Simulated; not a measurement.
# TaCuN2, PBEsol with spin-orbit coupling: a self-consistent calculation at fixed positions

Program: an electronic-structure code (development build), plane waves with its own PAW datasets. The cell matches entry 4030363 of the Crystallography Open Database, at 1.012 times its volume per atom.

## Input

Lengths are in Å, energies in eV and positions fractional. Keys for the starting density, mixing and convergence are left out.

```yaml
crystal:
  lattice:
    - [3.148685, 0.0, 0.0]
    - [-1.574342, 2.726845, 0.0]
    - [0.0, -1.817893, 5.836181]
  atoms:
    - { symbol: Ta, position: [0.5, 0.0, 0.5] }
    - { symbol: Cu, position: [0.0, 0.0, 0.0] }
    - { symbol: "N", position: [0.119, 0.238, 0.357] }
    - { symbol: "N", position: [0.881, 0.762, 0.643] }
kpoints:
  mp_grid: { grid: [7, 7, 3], shift: [0.0, 0.0, 0.5] }
magnetization:
  noncollinear: true
  spin_orbit: true
scf:
  occupations: { method: fermi_dirac }
hamiltonian:
  pseudopotentials: { kind: paw_fr }
  xc: pbesol
basis:
  ecutwfc: 420
```

## Result

- Free energy: -17175.6676 eV per cell, -4293.9169 eV per atom (its zero depends on the PAW datasets)
- Energy extrapolated to zero smearing: -17175.6673 eV per cell
- Valence electrons: 42
- k-points at the start of the run: 44
- Spin: spinor wavefunctions, with every site's spin moment under 0.01 μB

Electrons near each atom are the smooth valence density's integral over a sphere (radii in Å: Ta 1.40, Cu 1.40, N 1.02). The spheres may overlap, only waves up to 11 Å⁻¹ are summed, and the values aren't ionic charges.

| Atom | Electrons |
|---|---|
| Ta 1 | 12.17 |
| Cu 2 | 18.34 |
| N 3 | 5.18 |
| N 4 | 5.18 |

Long-wave Fourier components of the smooth valence density, as its integral over the cell times exp(-iG·r), in electrons:

| h k l | d, Å | Re | Im |
|---|---|---|---|
| 0 0 1 | 5.836 | 1.33 | 0.00 |
| 0 0 2 | 2.918 | 19.2 | 0.00 |
| 1 0 0 | 2.694 | 12.8 | 0.00 |
| 1 -1 0 | 2.694 | 12.8 | 0.00 |
| 0 1 -1 | 2.694 | 12.8 | 0.00 |
| 1 0 -1 | 2.603 | 19.4 | 0.00 |
| 1 -1 1 | 2.603 | 19.4 | 0.00 |
| 0 1 0 | 2.603 | 19.4 | 0.00 |
| 1 0 1 | 2.314 | 12.0 | 0.00 |
| 1 -1 -1 | 2.314 | 12.0 | 0.00 |
| 0 1 -2 | 2.314 | 12.0 | 0.00 |
| 1 0 -2 | 2.151 | 4.06 | 0.00 |
| 1 -1 2 | 2.151 | 4.06 | 0.00 |
| 0 1 1 | 2.151 | 4.06 | 0.00 |

This state isn't known to be the ground state.
